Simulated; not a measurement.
# Bi8Rh4, r2SCAN: a self-consistent calculation at fixed positions

Program: an electronic-structure code (development build), plane waves with its own PAW datasets. The cell is strained, with displaced atoms. It was generated, and needn't be a real material.

## Input

Lengths are in Å, energies in eV and positions fractional. Keys for the starting density, mixing and convergence are left out.

```yaml
crystal:
  lattice:
    - [6.957468, 0.146215, -0.104985]
    - [-1.827107, 6.958917, 0.170355]
    - [-1.508537, -2.213268, 6.206837]
  atoms:
    - { symbol: Bi, position: [0.265216, 0.680882, 0.051623] }
    - { symbol: Bi, position: [0.753508, 0.309781, 0.007899] }
    - { symbol: Bi, position: [0.22558, 0.156987, 0.969826] }
    - { symbol: Bi, position: [0.7771, 0.857143, 0.059733] }
    - { symbol: Bi, position: [0.294647, 0.047997, 0.518903] }
    - { symbol: Bi, position: [0.755604, 0.938378, 0.527192] }
    - { symbol: Bi, position: [0.248294, 0.526817, 0.45304] }
    - { symbol: Bi, position: [0.689913, 0.433343, 0.513441] }
    - { symbol: Rh, position: [0.447623, 0.887613, 0.757008] }
    - { symbol: Rh, position: [0.526433, 0.074367, 0.228354] }
    - { symbol: Rh, position: [0.487957, 0.43758, 0.825767] }
    - { symbol: Rh, position: [0.533976, 0.526376, 0.205045] }
kpoints:
  mp_grid: { grid: [3, 3, 3], shift: [0.0, 0.5, 0.5] }
magnetization:
  spin_polarized: false
scf:
  occupations: { method: fermi_dirac }
  lower_state_search: "off"
hamiltonian:
  pseudopotentials: { kind: paw }
  xc: r2scan
basis:
  ecutwfc: 500
```

## Result

- Free energy: -124948.6651 eV per cell, -10412.3888 eV per atom (its zero depends on the PAW datasets)
- Energy extrapolated to zero smearing: -124948.5795 eV per cell
- Valence electrons: 188
- k-points at the start of the run: 14
- Spin: not polarised

Electrons near each atom are the smooth valence density's integral over a sphere (radii in Å: Bi 1.40, Rh 1.40). The spheres may overlap, only waves up to 11 Å⁻¹ are summed, and the values aren't ionic charges.

| Atom | Electrons |
|---|---|
| Bi 1 | 12.93 |
| Bi 2 | 12.95 |
| Bi 3 | 12.88 |
| Bi 4 | 12.83 |
| Bi 5 | 13.02 |
| Bi 6 | 12.82 |
| Bi 7 | 12.86 |
| Bi 8 | 13.04 |
| Rh 9 | 16.47 |
| Rh 10 | 16.46 |
| Rh 11 | 16.56 |
| Rh 12 | 16.74 |

Long-wave Fourier components of the smooth valence density, as its integral over the cell times exp(-iG·r), in electrons:

| h k l | d, Å | Re | Im |
|---|---|---|---|
| 0 1 0 | 6.646 | 0.80 | -3.28 |
| 1 0 0 | 6.418 | -64.2 | -0.73 |
| 0 0 1 | 6.226 | 12.9 | -6.79 |
| 1 -1 0 | 5.556 | 3.28 | -2.80 |
| 0 1 -1 | 5.480 | -3.91 | -8.40 |
| 1 0 -1 | 5.407 | -12.6 | 0.05 |
| 1 1 -1 | 4.217 | -4.99 | -0.86 |
| 1 -1 -1 | 4.172 | 2.52 | -0.79 |
| 1 -1 1 | 4.120 | 6.41 | 2.62 |
| 1 1 0 | 4.034 | 11.1 | 1.70 |
| 0 1 1 | 3.966 | -3.84 | 3.06 |
| 1 0 1 | 3.894 | 5.04 | 0.85 |
| 1 -2 0 | 3.414 | 10.6 | 5.59 |
| 0 2 -1 | 3.408 | -5.53 | 2.92 |

This state isn't known to be the ground state.
